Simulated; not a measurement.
# NiSr2Br6, PBE: a self-consistent calculation at fixed positions

Program: an electronic-structure code (development build), plane waves with its own PAW datasets. The cell is a known structure type with other elements put in, then strained and with its atoms displaced. It was generated, and needn't be a real material.

## Input

Lengths are in Å, energies in eV and positions fractional. Keys for the starting density, mixing and convergence are left out.

```yaml
crystal:
  lattice:
    - [0.045602, 5.108498, 5.178547]
    - [5.123963, 0.003953, 5.220197]
    - [5.064671, 5.090856, 0.063244]
  atoms:
    - { symbol: Ni, position: [0.011759, 0.002521, 0.995271] }
    - { symbol: Sr, position: [0.25617, 0.259453, 0.256467] }
    - { symbol: Sr, position: [0.7696, 0.753947, 0.754098] }
    - { symbol: Br, position: [0.761933, 0.238869, 0.229733] }
    - { symbol: Br, position: [0.215361, 0.792682, 0.233478] }
    - { symbol: Br, position: [0.248732, 0.742055, 0.759704] }
    - { symbol: Br, position: [0.766865, 0.235864, 0.756309] }
    - { symbol: Br, position: [0.221561, 0.221383, 0.78721] }
    - { symbol: Br, position: [0.775681, 0.738628, 0.217544] }
kpoints:
  mp_grid: { grid: [3, 3, 3], shift: [0.5, 0.0, 0.0] }
magnetization:
  spin_polarized: false
scf:
  occupations: { method: cold, width: 0.0154 }
  lower_state_search: "off"
hamiltonian:
  pseudopotentials: { kind: paw }
  xc: pbe
basis:
  ecutwfc: 420
```

## Result

- Free energy: -29638.4107 eV per cell, -3293.1567 eV per atom (its zero depends on the PAW datasets)
- Energy extrapolated to zero smearing: -29638.4102 eV per cell
- Valence electrons: 80
- k-points at the start of the run: 14
- Spin: not polarised

Electrons near each atom are the smooth valence density's integral over a sphere (radii in Å: Ni 1.38, Sr 1.40, Br 1.40). The spheres may overlap, only waves up to 11 Å⁻¹ are summed, and the values aren't ionic charges.

| Atom | Electrons |
|---|---|
| Ni 1 | 17.94 |
| Sr 2 | 7.84 |
| Sr 3 | 7.85 |
| Br 4 | 6.12 |
| Br 5 | 6.18 |
| Br 6 | 6.09 |
| Br 7 | 6.10 |
| Br 8 | 6.21 |
| Br 9 | 6.09 |

Long-wave Fourier components of the smooth valence density, as its integral over the cell times exp(-iG·r), in electrons:

| h k l | d, Å | Re | Im |
|---|---|---|---|
| 1 1 1 | 5.946 | 17.5 | -0.85 |
| 0 1 0 | 5.940 | 18.9 | -0.32 |
| 1 0 0 | 5.876 | 21.2 | -1.13 |
| 0 0 1 | 5.849 | 20.6 | 0.52 |
| 1 1 0 | 5.167 | 13.0 | -1.11 |
| 1 0 1 | 5.098 | 13.0 | -0.02 |
| 0 1 1 | 5.071 | 12.4 | 0.91 |
| 1 2 1 | 3.657 | 17.9 | -6.89 |
| 2 1 1 | 3.637 | 17.9 | -5.77 |
| 0 1 -1 | 3.621 | 18.5 | -0.69 |
| 1 -1 0 | 3.600 | 18.3 | -2.51 |
| 1 1 2 | 3.590 | 17.6 | -2.67 |
| 1 0 -1 | 3.583 | 18.4 | -1.51 |
| 2 2 1 | 3.127 | 13.2 | -2.54 |

This state isn't known to be the ground state.
